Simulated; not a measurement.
# Sr2VMgO6, a composed functional: a self-consistent calculation at fixed positions

Program: an electronic-structure code (development build), plane waves with its own PAW datasets. The cell is a known structure type with other elements put in, at an estimated volume. It was generated, and needn't be a real material.

## Input

Lengths are in Å, energies in eV and positions fractional. Keys for the starting density, mixing and convergence are left out.

```yaml
crystal:
  lattice:
    - [-0.001455, 5.551131, 0.0]
    - [5.549806, 0.0, 0.0]
    - [2.774863, 2.774046, -3.948332]
  atoms:
    - { symbol: Sr, position: [0.25154, 0.7515, 0.4998] }
    - { symbol: Sr, position: [0.74846, 0.2485, 0.5002] }
    - { symbol: V, position: [0.0, 0.0, 0.0] }
    - { symbol: Mg, position: [0.5, 0.5, 0.0] }
    - { symbol: O, position: [0.23148, 0.2408, 0.50606] }
    - { symbol: O, position: [0.76852, 0.7592, 0.49394] }
    - { symbol: O, position: [0.2188, 0.25862, 0.01536] }
    - { symbol: O, position: [0.7812, 0.74138, 0.98464] }
    - { symbol: O, position: [0.26686, 0.77728, 0.0164] }
    - { symbol: O, position: [0.73314, 0.22272, 0.9836] }
kpoints:
  mp_grid: { grid: [2, 2, 3], shift: [0, 0, 0] }
magnetization:
  spin_polarized: false
scf:
  occupations: { method: fermi_dirac }
hamiltonian:
  pseudopotentials: { kind: paw }
  xc:
    exchange: pbe
    correlation: pbe
    exx: { coeff: 0.432, omega: 0.309 }
basis:
  ecutwfc: 420
```

## Result

The hybrid ran on the mesh above. Its free energy and density were then corrected to a 4×4×5 mesh, by adding the change that a PBE run showed between the two meshes.

- Free energy: -15342.5083 eV per cell, -1534.2508 eV per atom (its zero depends on the PAW datasets)
- Valence electrons: 79
- k-points at the start of the run: 8
- Spin: not polarised

Electrons near each atom are the smooth valence density's integral over a sphere (radii in Å: Sr 1.40, V 1.40, Mg 1.40, O 0.95). The spheres may overlap, only waves up to 11 Å⁻¹ are summed, and the values aren't ionic charges.

| Atom | Electrons |
|---|---|
| Sr 1 | 8.01 |
| Sr 2 | 8.01 |
| V 3 | 13.10 |
| Mg 4 | 10.13 |
| O 5 | 5.69 |
| O 6 | 5.69 |
| O 7 | 5.69 |
| O 8 | 5.69 |
| O 9 | 5.70 |
| O 10 | 5.70 |

Long-wave Fourier components of the smooth valence density, as its integral over the cell times exp(-iG·r), in electrons:

| h k l | d, Å | Re | Im |
|---|---|---|---|
| 1 0 0 | 4.542 | 3.90 | 0.00 |
| 0 1 1 | 4.541 | 2.78 | 0.00 |
| 1 0 1 | 4.540 | -0.14 | 0.00 |
| 0 1 0 | 4.540 | 3.82 | 0.00 |
| 0 0 1 | 3.948 | 15.5 | 0.00 |
| 1 -1 0 | 3.925 | 15.2 | 0.00 |
| 1 1 1 | 3.924 | 14.7 | 0.00 |
| 1 -1 -1 | 2.784 | 13.9 | 0.00 |
| 1 1 0 | 2.784 | 14.1 | 0.00 |
| 1 -1 1 | 2.783 | 14.1 | 0.00 |
| 1 1 2 | 2.783 | 13.3 | 0.00 |
| 2 0 1 | 2.776 | 14.8 | 0.00 |
| 0 2 1 | 2.775 | 15.2 | 0.00 |
| 1 0 -1 | 2.379 | 1.23 | 0.00 |

This state isn't known to be the ground state.
